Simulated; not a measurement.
# La2Fe2As2O2, BLYP: a self-consistent calculation at fixed positions

Program: an electronic-structure code (development build), plane waves with its own PAW datasets. The cell matches entry 4107570 of the Crystallography Open Database, at 1.033 times its volume per atom.

## Input

Lengths are in Å, energies in eV and positions fractional. Keys for the starting density, mixing and convergence are left out.

```yaml
crystal:
  lattice:
    - [4.079187, 0.0, 0.0]
    - [0.0, 4.079187, 0.0]
    - [0.0, 0.0, 8.835899]
  atoms:
    - { symbol: La, position: [0.25, 0.25, 0.14154] }
    - { symbol: La, position: [0.75, 0.75, 0.85846] }
    - { symbol: Fe, position: [0.75, 0.25, 0.5] }
    - { symbol: Fe, position: [0.25, 0.75, 0.5] }
    - { symbol: As, position: [0.25, 0.25, 0.6512] }
    - { symbol: As, position: [0.75, 0.75, 0.3488] }
    - { symbol: O, position: [0.75, 0.25, 0.0] }
    - { symbol: O, position: [0.25, 0.75, 0.0] }
kpoints:
  mp_grid: { grid: [5, 5, 2], shift: [0.0, 0.0, 0.0] }
magnetization:
  spin_polarized: false
scf:
  occupations: { method: fermi_dirac, width: 0.0115 }
  lower_state_search: "off"
hamiltonian:
  pseudopotentials: { kind: paw }
  xc: blyp
basis:
  ecutwfc: 420
```

## Result

- Free energy: -32396.1405 eV per cell, -4049.5176 eV per atom (its zero depends on the PAW datasets)
- Energy extrapolated to zero smearing: -32396.1392 eV per cell
- Valence electrons: 96
- k-points at the start of the run: 12
- Spin: not polarised

Electrons near each atom are the smooth valence density's integral over a sphere (radii in Å: La 1.40, Fe 1.40, As 1.40, O 0.95). The spheres may overlap, only waves up to 11 Å⁻¹ are summed, and the values aren't ionic charges.

| Atom | Electrons |
|---|---|
| La 1 | 8.26 |
| La 2 | 8.26 |
| Fe 3 | 15.72 |
| Fe 4 | 15.72 |
| As 5 | 14.29 |
| As 6 | 14.29 |
| O 7 | 5.72 |
| O 8 | 5.72 |

Long-wave Fourier components of the smooth valence density, as its integral over the cell times exp(-iG·r), in electrons:

| h k l | d, Å | Re | Im |
|---|---|---|---|
| 0 0 1 | 8.836 | -23.4 | 0.00 |
| 0 0 2 | 4.418 | 27.3 | 0.00 |
| 0 1 1 | 3.704 | 10.1 | 0.00 |
| 0 1 -1 | 3.704 | -10.1 | 0.00 |
| 1 0 1 | 3.704 | 10.1 | 0.00 |
| 1 0 -1 | 3.704 | -10.1 | 0.00 |
| 0 1 2 | 2.997 | -27.0 | 0.00 |
| 0 1 -2 | 2.997 | 27.0 | 0.00 |
| 1 0 2 | 2.997 | -27.0 | 0.00 |
| 1 0 -2 | 2.997 | 27.0 | 0.00 |
| 0 0 3 | 2.945 | -1.45 | 0.00 |
| 1 1 0 | 2.884 | 4.11 | 0.00 |
| 1 -1 0 | 2.884 | -4.11 | 0.00 |
| 1 1 1 | 2.742 | -6.46 | 0.00 |

This state isn't known to be the ground state.
